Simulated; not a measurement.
# Li4Si2Ba2, r2SCAN: a self-consistent calculation at fixed positions

Program: an electronic-structure code (development build), plane waves with its own PAW datasets. The cell is strained, with displaced atoms. It was generated, and needn't be a real material.

## Input

Lengths are in Å, energies in eV and positions fractional. Keys for the starting density, mixing and convergence are left out.

```yaml
crystal:
  lattice:
    - [4.801469, 0.014663, 0.025833]
    - [0.020881, 6.806623, -0.013478]
    - [0.034063, -0.012479, 6.369]
  atoms:
    - { symbol: Li, position: [0.99301, 0.26912, 0.59038] }
    - { symbol: Li, position: [0.004407, 0.742064, 0.59862] }
    - { symbol: Li, position: [0.511191, 0.245167, 0.396207] }
    - { symbol: Li, position: [0.513164, 0.741877, 0.391156] }
    - { symbol: Si, position: [0.022034, 0.494618, 0.294944] }
    - { symbol: Si, position: [0.485323, 0.99102, 0.68076] }
    - { symbol: Ba, position: [0.013132, 0.992202, 0.118844] }
    - { symbol: Ba, position: [0.490941, 0.488332, 0.908643] }
kpoints:
  mp_grid: { grid: [4, 3, 3], shift: [0.0, 0.0, 0.5] }
magnetization:
  spin_polarized: false
scf:
  occupations: { method: fermi_dirac }
  lower_state_search: "off"
hamiltonian:
  pseudopotentials: { kind: paw }
  xc: r2scan
basis:
  ecutwfc: 500
```

## Result

- Free energy: -14029.5341 eV per cell, -1753.6918 eV per atom (its zero depends on the PAW datasets)
- Energy extrapolated to zero smearing: -14029.5132 eV per cell
- Valence electrons: 40
- k-points at the start of the run: 19
- Spin: not polarised

Electrons near each atom are the smooth valence density's integral over a sphere (radii in Å: Li 1.40, Si 1.40, Ba 1.40). The spheres may overlap, only waves up to 11 Å⁻¹ are summed, and the values aren't ionic charges.

| Atom | Electrons |
|---|---|
| Li 1 | 2.67 |
| Li 2 | 2.64 |
| Li 3 | 2.67 |
| Li 4 | 2.67 |
| Si 5 | 3.10 |
| Si 6 | 3.03 |
| Ba 7 | 7.34 |
| Ba 8 | 7.35 |

Long-wave Fourier components of the smooth valence density, as the integral over the cell of the density times exp(-iG·r), in electrons:

| h k l | d, Å | Re | Im |
|---|---|---|---|
| 0 1 0 | 6.806 | -0.48 | -0.10 |
| 0 0 1 | 6.369 | 1.14 | -1.51 |
| 1 0 0 | 4.801 | -0.02 | -1.10 |
| 0 1 -1 | 4.660 | -0.81 | 2.49 |
| 0 1 1 | 4.641 | -0.48 | -2.66 |
| 1 1 0 | 3.935 | 5.81 | 0.40 |
| 1 -1 0 | 3.912 | 5.55 | -0.49 |
| 1 0 1 | 3.854 | -0.47 | -5.59 |
| 1 0 -1 | 3.814 | -0.37 | 4.13 |
| 0 2 0 | 3.403 | 3.60 | 1.24 |
| 1 1 1 | 3.357 | 7.44 | -0.15 |
| 1 -1 1 | 3.350 | 7.90 | -1.23 |
| 1 1 -1 | 3.338 | 7.70 | 0.97 |
| 1 -1 -1 | 3.317 | 7.55 | 0.24 |

This state isn't known to be the ground state.
